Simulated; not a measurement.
# Hg6Se4Cl4, a composed functional: a self-consistent calculation at fixed positions

Program: an electronic-structure code (development build), plane waves with its own PAW datasets. The cell is a known structure type with other elements put in, then strained and with its atoms displaced. It was generated, and needn't be a real material.

## Input

Lengths are in Å, energies in eV and positions fractional. Keys for the starting density, mixing and convergence are left out.

```yaml
crystal:
  lattice:
    - [-4.095236, 4.268732, 4.82879]
    - [3.992484, -4.168973, 4.626279]
    - [4.37288, 4.446618, -4.729031]
  atoms:
    - { symbol: Hg, position: [0.261186, 0.549108, 0.311918] }
    - { symbol: Hg, position: [0.745632, 0.948493, 0.206556] }
    - { symbol: Hg, position: [0.298127, 0.257948, 0.558448] }
    - { symbol: Hg, position: [0.212185, 0.739115, 0.959739] }
    - { symbol: Hg, position: [0.539804, 0.285176, 0.232873] }
    - { symbol: Hg, position: [0.919593, 0.177227, 0.734807] }
    - { symbol: Se, position: [0.515314, 0.506493, 0.526865] }
    - { symbol: Se, position: [0.493721, 0.009433, 0.972891] }
    - { symbol: Se, position: [0.954738, 0.484868, 0.004987] }
    - { symbol: Se, position: [0.018416, 0.974341, 0.530614] }
    - { symbol: Cl, position: [0.027249, 0.024399, 0.03381] }
    - { symbol: Cl, position: [0.477022, 0.985052, 0.461673] }
    - { symbol: Cl, position: [0.496722, 0.504912, 0.023679] }
    - { symbol: Cl, position: [0.992926, 0.485931, 0.504525] }
kpoints:
  mp_grid: { grid: [3, 3, 3], shift: [0.0, 0.5, 0.5] }
magnetization:
  spin_polarized: false
scf:
  occupations: { method: fermi_dirac }
  lower_state_search: "off"
hamiltonian:
  pseudopotentials: { kind: paw }
  xc: { exchange: { rpw86: 0.69, rpbe: 0.31 }, correlation: pbe }
basis:
  ecutwfc: 420
```

## Result

- Free energy: -109585.6542 eV per cell, -7827.5467 eV per atom (its zero depends on the PAW datasets)
- Energy extrapolated to zero smearing: -109585.6542 eV per cell
- Valence electrons: 212
- k-points at the start of the run: 14
- Spin: not polarised

Electrons near each atom are the smooth valence density's integral over a sphere (radii in Å: Hg 1.40, Se 1.40, Cl 1.28). The spheres may overlap, only waves up to 11 Å⁻¹ are summed, and the values aren't ionic charges.

| Atom | Electrons |
|---|---|
| Hg 1 | 18.81 |
| Hg 2 | 18.65 |
| Hg 3 | 18.67 |
| Hg 4 | 18.53 |
| Hg 5 | 19.10 |
| Hg 6 | 18.95 |
| Se 7 | 15.58 |
| Se 8 | 15.74 |
| Se 9 | 15.26 |
| Se 10 | 15.38 |
| Cl 11 | 6.21 |
| Cl 12 | 6.23 |
| Cl 13 | 6.22 |
| Cl 14 | 6.20 |

Long-wave Fourier components of the smooth valence density, as its integral over the cell times exp(-iG·r), in electrons:

| h k l | d, Å | Re | Im |
|---|---|---|---|
| 1 0 0 | 6.476 | -5.02 | -19.8 |
| 1 0 -1 | 6.335 | -1.41 | -18.4 |
| 0 1 -1 | 6.328 | -0.92 | 15.3 |
| 0 0 1 | 6.231 | -0.85 | -18.8 |
| 0 1 0 | 6.184 | 1.53 | -22.0 |
| 1 -1 0 | 5.837 | -0.90 | 17.6 |
| 1 1 -1 | 4.726 | -54.6 | -9.24 |
| 1 -1 1 | 4.350 | -56.7 | -0.79 |
| 1 -1 -1 | 4.175 | -56.7 | -5.39 |
| 1 1 -2 | 3.768 | -15.0 | -28.2 |
| 1 1 0 | 3.763 | 19.6 | 32.6 |
| 2 0 -1 | 3.733 | 17.7 | -25.7 |
| 1 0 1 | 3.669 | 9.78 | 36.8 |
| 0 1 -2 | 3.644 | 13.7 | 32.1 |

This state isn't known to be the ground state.
